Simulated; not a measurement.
# Th3Rh9, r2SCAN: a self-consistent calculation at fixed positions

Program: an electronic-structure code (development build), plane waves with its own PAW datasets. The cell is a known structure type with other elements put in, then strained and with its atoms displaced. It was generated, and needn't be a real material.

## Input

Lengths are in Å, energies in eV and positions fractional. Keys for the starting density, mixing and convergence are left out.

```yaml
crystal:
  lattice:
    - [5.26152, -0.095038, 0.02305]
    - [-2.713066, 4.665161, -0.050397]
    - [0.092241, -3.151198, 8.77039]
  atoms:
    - { symbol: Th, position: [0.004768, 0.030858, 0.011857] }
    - { symbol: Rh, position: [0.343207, 0.66698, 0.99308] }
    - { symbol: Rh, position: [0.676922, 0.360348, 0.011617] }
    - { symbol: Th, position: [0.128972, 0.263207, 0.423321] }
    - { symbol: Th, position: [0.865354, 0.734302, 0.573886] }
    - { symbol: Rh, position: [0.588661, 0.626344, 0.245903] }
    - { symbol: Rh, position: [0.602136, 0.217961, 0.235792] }
    - { symbol: Rh, position: [0.042341, 0.645732, 0.24547] }
    - { symbol: Rh, position: [0.391558, 0.35358, 0.77996] }
    - { symbol: Rh, position: [0.958356, 0.367467, 0.765436] }
    - { symbol: Rh, position: [0.416465, 0.804785, 0.752209] }
    - { symbol: Rh, position: [0.483002, 0.004853, 0.504766] }
kpoints:
  mp_grid: { grid: [4, 4, 2], shift: [0.5, 0.5, 0.0] }
magnetization:
  spin_polarized: false
scf:
  occupations: { method: fermi_dirac }
  lower_state_search: "off"
hamiltonian:
  pseudopotentials: { kind: paw }
  xc: r2scan
basis:
  ecutwfc: 500
```

## Result

- Free energy: -97474.6611 eV per cell, -8122.8884 eV per atom (its zero depends on the PAW datasets)
- Energy extrapolated to zero smearing: -97474.5067 eV per cell
- Valence electrons: 189
- k-points at the start of the run: 16
- Spin: not polarised

Electrons near each atom are the smooth valence density's integral over a sphere (radii in Å: Th 1.40, Rh 1.40). The spheres may overlap, only waves up to 11 Å⁻¹ are summed, and the values aren't ionic charges.

| Atom | Electrons |
|---|---|
| Th 1 | 8.54 |
| Rh 2 | 16.68 |
| Rh 3 | 16.71 |
| Th 4 | 8.66 |
| Th 5 | 8.66 |
| Rh 6 | 16.87 |
| Rh 7 | 16.93 |
| Rh 8 | 16.83 |
| Rh 9 | 16.75 |
| Rh 10 | 16.67 |
| Rh 11 | 16.56 |
| Rh 12 | 16.33 |

Long-wave Fourier components of the smooth valence density, as its integral over the cell times exp(-iG·r), in electrons:

| h k l | d, Å | Re | Im |
|---|---|---|---|
| 0 0 1 | 8.743 | 14.9 | -1.19 |
| 1 -1 0 | 4.558 | -25.6 | -2.08 |
| 0 1 -1 | 4.558 | -31.6 | -5.86 |
| 1 0 0 | 4.435 | -29.6 | -0.76 |
| 1 -1 1 | 4.397 | -22.9 | 0.12 |
| 0 0 2 | 4.372 | -24.7 | 1.61 |
| 0 1 0 | 4.331 | -24.2 | -1.28 |
| 1 0 -1 | 4.258 | -23.2 | 2.08 |
| 0 1 -2 | 3.804 | 17.9 | 4.58 |
| 1 -1 -1 | 3.761 | 23.3 | 3.40 |
| 1 0 1 | 3.709 | 16.4 | 0.68 |
| 1 -1 2 | 3.503 | -8.96 | 3.61 |
| 0 1 1 | 3.437 | -14.6 | -0.01 |
| 1 0 -2 | 3.417 | -11.2 | -1.26 |

This state isn't known to be the ground state.
